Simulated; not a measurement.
# VRu, a composed functional: a self-consistent calculation at fixed positions

Program: an electronic-structure code (development build), plane waves with its own PAW datasets. The cell matches entry 1527761 of the Crystallography Open Database, at 1.009 times its volume per atom.

## Input

Lengths are in Å, energies in eV and positions fractional. Keys for the starting density, mixing and convergence are left out.

```yaml
crystal:
  lattice:
    - [2.99851281, 0.0, 0.0]
    - [0.0, 2.99851281, 0.0]
    - [0.0, 0.0, 2.99851281]
  atoms:
    - { symbol: V, position: [0.5, 0.5, 0.5] }
    - { symbol: Ru, position: [0.0, 0.0, 0.0] }
kpoints:
  mp_grid: { grid: [6, 6, 6], shift: [0.5, 0.5, 0.5] }
magnetization:
  spin_polarized: false
scf:
  occupations: { method: fermi_dirac }
  lower_state_search: "off"
hamiltonian:
  pseudopotentials: { kind: paw }
  xc:
    exchange: { pbe: { weight: 1.0, kappa: 0.738, mu: 0.1368 } }
    correlation: pbesol
basis:
  ecutwfc: 420
```

## Result

- Free energy: -8716.0024 eV per cell, -4358.0012 eV per atom (its zero depends on the PAW datasets)
- Energy extrapolated to zero smearing: -8715.9492 eV per cell
- Valence electrons: 29
- k-points at the start of the run: 10
- Spin: not polarised

Electrons near each atom are the smooth valence density's integral over a sphere (radii in Å: V 1.40, Ru 1.40). The spheres may overlap, only waves up to 11 Å⁻¹ are summed, and the values aren't ionic charges.

| Atom | Electrons |
|---|---|
| V 1 | 12.57 |
| Ru 2 | 15.39 |

Long-wave Fourier components of the smooth valence density, as its integral over the cell times exp(-iG·r), in electrons:

| h k l | d, Å | Re | Im |
|---|---|---|---|
| 0 0 1 | 2.998 | 1.31 | 0.00 |
| 0 1 0 | 2.998 | 1.31 | 0.00 |
| 1 0 0 | 2.998 | 1.31 | 0.00 |
| 0 1 1 | 2.120 | 12.3 | 0.00 |
| 0 1 -1 | 2.120 | 12.3 | 0.00 |
| 1 0 1 | 2.120 | 12.3 | 0.00 |
| 1 0 -1 | 2.120 | 12.3 | 0.00 |
| 1 1 0 | 2.120 | 12.3 | 0.00 |
| 1 -1 0 | 2.120 | 12.3 | 0.00 |
| 1 1 1 | 1.731 | -0.33 | 0.00 |
| 1 1 -1 | 1.731 | -0.33 | 0.00 |
| 1 -1 1 | 1.731 | -0.33 | 0.00 |
| 1 -1 -1 | 1.731 | -0.33 | 0.00 |
| 0 0 2 | 1.499 | 6.75 | 0.00 |

This state isn't known to be the ground state.
